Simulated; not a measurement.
# Pd2Br2, a composed functional: a self-consistent calculation at fixed positions

Program: an electronic-structure code (development build), plane waves with its own PAW datasets. The cell is a known structure type with other elements put in, then strained and with its atoms displaced. It was generated, and needn't be a real material.

## Input

Lengths are in Å, energies in eV and positions fractional. Keys for the starting density, mixing and convergence are left out.

```yaml
crystal:
  lattice:
    - [2.110535, 3.613431, 0.082588]
    - [-2.137112, 3.628776, 0.071913]
    - [0.017512, 0.146326, 6.69278]
  atoms:
    - { symbol: Pd, position: [0.326272, 0.324177, 0.98474] }
    - { symbol: Pd, position: [0.738518, 0.663619, 0.508596] }
    - { symbol: Br, position: [0.337321, 0.375134, 0.351073] }
    - { symbol: Br, position: [0.611285, 0.657537, 0.901039] }
kpoints:
  mp_grid: { grid: [5, 5, 3], shift: [0.5, 0.5, 0.0] }
magnetization:
  spin_polarized: false
scf:
  occupations: { method: fermi_dirac }
  lower_state_search: "off"
hamiltonian:
  pseudopotentials: { kind: paw }
  xc: { exchange: rpw86, correlation: pbe }
basis:
  ecutwfc: 420
```

## Result

- Free energy: -19670.4433 eV per cell, -4917.6108 eV per atom (its zero depends on the PAW datasets)
- Energy extrapolated to zero smearing: -19670.3559 eV per cell
- Valence electrons: 50
- k-points at the start of the run: 38
- Spin: not polarised

Electrons near each atom are the smooth valence density's integral over a sphere (radii in Å: Pd 1.40, Br 1.40). The spheres may overlap, only waves up to 11 Å⁻¹ are summed, and the values aren't ionic charges.

| Atom | Electrons |
|---|---|
| Pd 1 | 17.34 |
| Pd 2 | 17.10 |
| Br 3 | 6.17 |
| Br 4 | 6.27 |

Long-wave Fourier components of the smooth valence density, as its integral over the cell times exp(-iG·r), in electrons:

| h k l | d, Å | Re | Im |
|---|---|---|---|
| 0 0 1 | 6.688 | 1.19 | 1.14 |
| 0 1 0 | 3.675 | -17.6 | 0.01 |
| 1 0 0 | 3.651 | -11.9 | 0.71 |
| 1 1 0 | 3.619 | -19.8 | 3.04 |
| 0 0 2 | 3.344 | 25.0 | 7.40 |
| 0 1 1 | 3.245 | -2.12 | -18.1 |
| 1 1 1 | 3.242 | 6.79 | 11.8 |
| 1 0 1 | 3.241 | -8.80 | -20.5 |
| 0 1 -1 | 3.198 | 3.56 | -17.7 |
| 1 0 -1 | 3.170 | -2.80 | -19.0 |
| 1 1 -1 | 3.127 | -0.59 | 13.3 |
| 1 1 2 | 2.510 | -15.8 | 0.28 |
| 1 0 2 | 2.499 | -2.21 | -0.98 |
| 0 1 2 | 2.495 | -7.01 | -1.86 |

This state isn't known to be the ground state.
